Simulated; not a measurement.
# Cs2Y2Zn2Te6, a composed functional: a self-consistent calculation at fixed positions

Program: an electronic-structure code (development build), plane waves with its own PAW datasets. The cell matches entry 4312038 of the Crystallography Open Database, at 0.970 times its volume per atom.

## Input

Lengths are in Å, energies in eV and positions fractional. Keys for the starting density, mixing and convergence are left out.

```yaml
crystal:
  lattice:
    - [4.342652, 0.0, 0.0]
    - [2.171326, -8.272413, 0.0]
    - [0.0, 0.0, -11.494405]
  atoms:
    - { symbol: Cs, position: [0.74432, 0.51136, 0.75] }
    - { symbol: Cs, position: [0.25568, 0.48864, 0.25] }
    - { symbol: "Y", position: [0.0, 0.0, 0.0] }
    - { symbol: "Y", position: [0.0, 0.0, 0.5] }
    - { symbol: Zn, position: [0.46003, 0.07994, 0.75] }
    - { symbol: Zn, position: [0.53997, 0.92006, 0.25] }
    - { symbol: Te, position: [0.37728, 0.24544, 0.94361] }
    - { symbol: Te, position: [0.62272, 0.75456, 0.44361] }
    - { symbol: Te, position: [0.62272, 0.75456, 0.05639] }
    - { symbol: Te, position: [0.37728, 0.24544, 0.55639] }
    - { symbol: Te, position: [0.0588, 0.8824, 0.75] }
    - { symbol: Te, position: [0.9412, 0.1176, 0.25] }
kpoints:
  mp_grid: { grid: [4, 2, 2], shift: [0.5, 0.0, 0.0] }
magnetization:
  spin_polarized: false
scf:
  occupations: { method: cold, width: 0.0213 }
  lower_state_search: "off"
hamiltonian:
  pseudopotentials: { kind: paw }
  xc: { exchange: r2scan, correlation: pbe }
basis:
  ecutwfc: 500
```

## Result

- Free energy: -67722.5178 eV per cell, -5643.5432 eV per atom (its zero depends on the PAW datasets)
- Energy extrapolated to zero smearing: -67722.5178 eV per cell
- Valence electrons: 160
- k-points at the start of the run: 8
- Spin: not polarised

Electrons near each atom are the smooth valence density's integral over a sphere (radii in Å: Cs 1.40, Y 1.40, Zn 1.40, Te 1.40). The spheres may overlap, only waves up to 11 Å⁻¹ are summed, and the values aren't ionic charges.

| Atom | Electrons |
|---|---|
| Cs 1 | 6.70 |
| Cs 2 | 6.70 |
| Y 3 | 8.79 |
| Y 4 | 8.79 |
| Zn 5 | 11.23 |
| Zn 6 | 11.23 |
| Te 7 | 14.25 |
| Te 8 | 14.25 |
| Te 9 | 14.25 |
| Te 10 | 14.25 |
| Te 11 | 14.28 |
| Te 12 | 14.28 |

Long-wave Fourier components of the smooth valence density, as its integral over the cell times exp(-iG·r), in electrons:

| h k l | d, Å | Re | Im |
|---|---|---|---|
| 0 1 0 | 8.272 | 47.6 | 0.00 |
| 0 1 1 | 6.714 | 10.2 | 0.00 |
| 0 1 -1 | 6.714 | -10.2 | 0.00 |
| 0 0 2 | 5.747 | -2.67 | 0.00 |
| 0 1 2 | 4.720 | -9.14 | 0.00 |
| 0 1 -2 | 4.720 | -9.14 | 0.00 |
| 1 0 0 | 4.200 | -17.2 | 0.00 |
| 1 1 0 | 4.200 | -17.2 | 0.00 |
| 0 2 0 | 4.136 | -11.5 | 0.00 |
| 1 0 1 | 3.945 | 15.1 | 0.00 |
| 1 0 -1 | 3.945 | -15.1 | 0.00 |
| 1 1 1 | 3.945 | -15.1 | 0.00 |
| 1 1 -1 | 3.945 | 15.1 | 0.00 |
| 0 2 1 | 3.892 | -4.65 | 0.00 |

This state isn't known to be the ground state.
